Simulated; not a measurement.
# Ba2S6Nb2, a composed functional: a self-consistent calculation at fixed positions

Program: an electronic-structure code (development build), plane waves with its own PAW datasets. The cell is a known structure type with other elements put in, then strained and with its atoms displaced. It was generated, and needn't be a real material.

## Input

Lengths are in Å, energies in eV and positions fractional. Keys for the starting density, mixing and convergence are left out.

```yaml
crystal:
  lattice:
    - [6.896095, 0.0296, -0.042551]
    - [-3.422413, 6.020614, 0.029318]
    - [-0.035702, 0.007792, 5.759188]
  atoms:
    - { symbol: Ba, position: [0.31864, 0.701772, 0.739004] }
    - { symbol: Ba, position: [0.583697, 0.292691, 0.240188] }
    - { symbol: S, position: [0.150195, 0.344312, 0.256539] }
    - { symbol: S, position: [0.798239, 0.127653, 0.737202] }
    - { symbol: S, position: [0.643341, 0.82929, 0.271556] }
    - { symbol: S, position: [0.822212, 0.63432, 0.820888] }
    - { symbol: S, position: [0.1348, 0.819838, 0.227773] }
    - { symbol: S, position: [0.311787, 0.150256, 0.774091] }
    - { symbol: Nb, position: [0.993053, 0.012086, 0.010772] }
    - { symbol: Nb, position: [0.992281, 0.002777, 0.49486] }
kpoints:
  mp_grid: { grid: [3, 3, 3], shift: [0.0, 0.5, 0.0] }
magnetization:
  spin_polarized: false
scf:
  occupations: { method: fermi_dirac }
  lower_state_search: "off"
hamiltonian:
  pseudopotentials: { kind: paw }
  xc: { exchange: rpbe, correlation: lda }
basis:
  ecutwfc: 420
```

## Result

- Free energy: -26803.8368 eV per cell, -2680.3837 eV per atom (its zero depends on the PAW datasets)
- Energy extrapolated to zero smearing: -26803.8068 eV per cell
- Valence electrons: 82
- k-points at the start of the run: 14
- Spin: not polarised

Electrons near each atom are the smooth valence density's integral over a sphere (radii in Å: Ba 1.40, S 1.32, Nb 1.40). The spheres may overlap, only waves up to 11 Å⁻¹ are summed, and the values aren't ionic charges.

| Atom | Electrons |
|---|---|
| Ba 1 | 7.34 |
| Ba 2 | 7.35 |
| S 3 | 5.49 |
| S 4 | 5.56 |
| S 5 | 5.47 |
| S 6 | 5.40 |
| S 7 | 5.56 |
| S 8 | 5.58 |
| Nb 9 | 11.58 |
| Nb 10 | 11.44 |

Long-wave Fourier components of the smooth valence density, as its integral over the cell times exp(-iG·r), in electrons:

| h k l | d, Å | Re | Im |
|---|---|---|---|
| 0 1 0 | 6.035 | 22.2 | -0.13 |
| 1 0 0 | 6.010 | 17.1 | -1.09 |
| 1 -1 0 | 5.965 | 18.0 | 0.01 |
| 0 0 1 | 5.759 | 2.23 | -1.48 |
| 1 0 -1 | 4.178 | -0.05 | 0.15 |
| 0 1 1 | 4.172 | -4.23 | 0.21 |
| 1 -1 -1 | 4.168 | 2.41 | -0.39 |
| 0 1 -1 | 4.161 | 2.22 | -0.19 |
| 1 0 1 | 4.138 | 1.89 | 0.75 |
| 1 -1 1 | 4.118 | -0.79 | -7.05 |
| 1 1 0 | 3.488 | 16.0 | 2.45 |
| 1 -2 0 | 3.462 | 17.1 | 5.67 |
| 2 -1 0 | 3.448 | 15.8 | 4.44 |
| 0 2 0 | 3.018 | 2.28 | -2.68 |

This state isn't known to be the ground state.
